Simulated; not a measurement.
# La3As3, r2SCAN: a self-consistent calculation at fixed positions

Program: an electronic-structure code (development build), plane waves with its own PAW datasets. The cell is a slab in vacuum. It was generated, and needn't be a real material.

## Input

Lengths are in Å, energies in eV and positions fractional. Keys for the starting density, mixing and convergence are left out.

```yaml
crystal:
  lattice:
    - [4.450093, 0.0, 0.0]
    - [0.041934, -4.435218, 0.0]
    - [0.0, 0.0, 20.352133]
  atoms:
    - { symbol: La, position: [0.72178, 0.799837, 0.081896] }
    - { symbol: La, position: [0.262697, 0.253284, 0.226739] }
    - { symbol: La, position: [0.77289, 0.750124, 0.387276] }
    - { symbol: As, position: [0.255793, 0.27899, 0.079946] }
    - { symbol: As, position: [0.748479, 0.765934, 0.223631] }
    - { symbol: As, position: [0.264833, 0.251941, 0.387922] }
kpoints:
  mp_grid: { grid: [4, 4, 1], shift: [0.0, 0.5, 0.0] }
magnetization:
  spin_polarized: false
scf:
  occupations: { method: methfessel_paxton, width: 0.2982 }
  lower_state_search: "off"
hamiltonian:
  pseudopotentials: { kind: paw }
  xc: r2scan
basis:
  ecutwfc: 500
```

## Result

- Free energy: -33396.8927 eV per cell, -5566.1488 eV per atom (its zero depends on the PAW datasets)
- Energy extrapolated to zero smearing: -33396.8944 eV per cell
- Valence electrons: 78
- k-points at the start of the run: 8
- Spin: not polarised

Electrons near each atom are the smooth valence density's integral over a sphere (radii in Å: La 1.40, As 1.40). The spheres may overlap, only waves up to 11 Å⁻¹ are summed, and the values aren't ionic charges.

| Atom | Electrons |
|---|---|
| La 1 | 8.13 |
| La 2 | 8.12 |
| La 3 | 8.08 |
| As 4 | 14.15 |
| As 5 | 14.20 |
| As 6 | 14.09 |

Long-wave Fourier components of the smooth valence density, as its integral over the cell times exp(-iG·r), in electrons:

| h k l | d, Å | Re | Im |
|---|---|---|---|
| 0 0 1 | 20.352 | 6.92 | -54.3 |
| 0 0 2 | 10.176 | -6.48 | -4.22 |
| 0 0 3 | 6.784 | 2.53 | -21.8 |
| 0 0 4 | 5.088 | -12.1 | 0.12 |
| 1 0 0 | 4.450 | -2.51 | -6.39 |
| 0 1 0 | 4.435 | 0.70 | -6.46 |
| 1 0 1 | 4.347 | -2.14 | 1.93 |
| 1 0 -1 | 4.347 | -0.42 | -1.20 |
| 0 1 1 | 4.333 | -0.91 | -0.57 |
| 0 1 -1 | 4.333 | 0.96 | 1.23 |
| 1 0 2 | 4.077 | 2.87 | -9.19 |
| 1 0 -2 | 4.077 | -3.41 | -11.6 |
| 0 0 5 | 4.070 | 14.7 | -16.0 |
| 0 1 2 | 4.066 | 1.80 | -10.6 |

This state isn't known to be the ground state.
